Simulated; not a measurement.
# Mn, a composed functional: a self-consistent calculation at fixed positions

Program: an electronic-structure code (development build), plane waves with its own PAW datasets. The cell is a known structure type with other elements put in, then strained and with its atoms displaced. It was generated, and needn't be a real material.

## Input

Lengths are in Å, energies in eV and positions fractional. Keys for the starting density, mixing and convergence are left out.

```yaml
crystal:
  lattice:
    - [-1.462524, 1.463508, 1.466973]
    - [1.45427, -1.459775, 1.454985]
    - [1.462118, 1.459369, -1.463239]
  atoms:
    - { symbol: Mn, position: [0.0376, 0.054193, 0.086299], spin: 4.5 }
kpoints:
  mp_grid: { grid: [8, 9, 8], shift: [0, 0, 0] }
magnetization:
  spin_polarized: true
scf:
  occupations: { method: fermi_dirac }
hamiltonian:
  pseudopotentials: { kind: paw }
  xc:
    exchange: pbe
    correlation: pbe
    exx: { coeff: 0.263, omega: 0.232 }
basis:
  ecutwfc: 420
```

## Result

- Free energy: -3897.2439 eV per cell, -3897.2439 eV per atom (its zero depends on the PAW datasets)
- Energy extrapolated to zero smearing: -3897.2350 eV per cell
- Valence electrons: 15
- k-points at the start of the run: 290
- Spin: collinear
- Total spin moment of the cell: about 3.8 μB

Electrons near each atom are the smooth valence density's integral over a sphere (radii in Å: Mn 1.40). The spheres may overlap, only waves up to 11 Å⁻¹ are summed, and the values aren't ionic charges. The spin moments are the program's own, from other spheres that don't overlap.

| Atom | Electrons | Spin moment, μB |
|---|---|---|
| Mn 1 | 14.75 | 3.75 |

Long-wave Fourier components of the smooth valence density, as its integral over the cell times exp(-iG·r), in electrons:

| h k l | d, Å | Re | Im |
|---|---|---|---|
| 1 0 -1 | 2.070 | 7.39 | 2.34 |
| 1 0 0 | 2.069 | 7.53 | -1.81 |
| 1 -1 0 | 2.065 | 7.69 | 0.81 |
| 0 0 1 | 2.064 | 6.62 | -3.99 |
| 0 1 -1 | 2.064 | 7.57 | 1.55 |
| 0 1 0 | 2.058 | 7.27 | -2.58 |
| 1 -1 1 | 1.461 | 4.62 | -2.16 |
| 1 1 -1 | 1.461 | 5.10 | -0.18 |
| 1 -1 -1 | 1.458 | 4.06 | 3.06 |
| 2 0 -1 | 1.196 | 3.38 | 0.24 |
| 2 -1 0 | 1.195 | 3.36 | -0.45 |
| 2 -1 -1 | 1.194 | 3.10 | 1.35 |
| 1 1 -2 | 1.194 | 2.95 | 1.64 |
| 1 0 -2 | 1.193 | 2.23 | 2.53 |

This state isn't known to be the ground state.
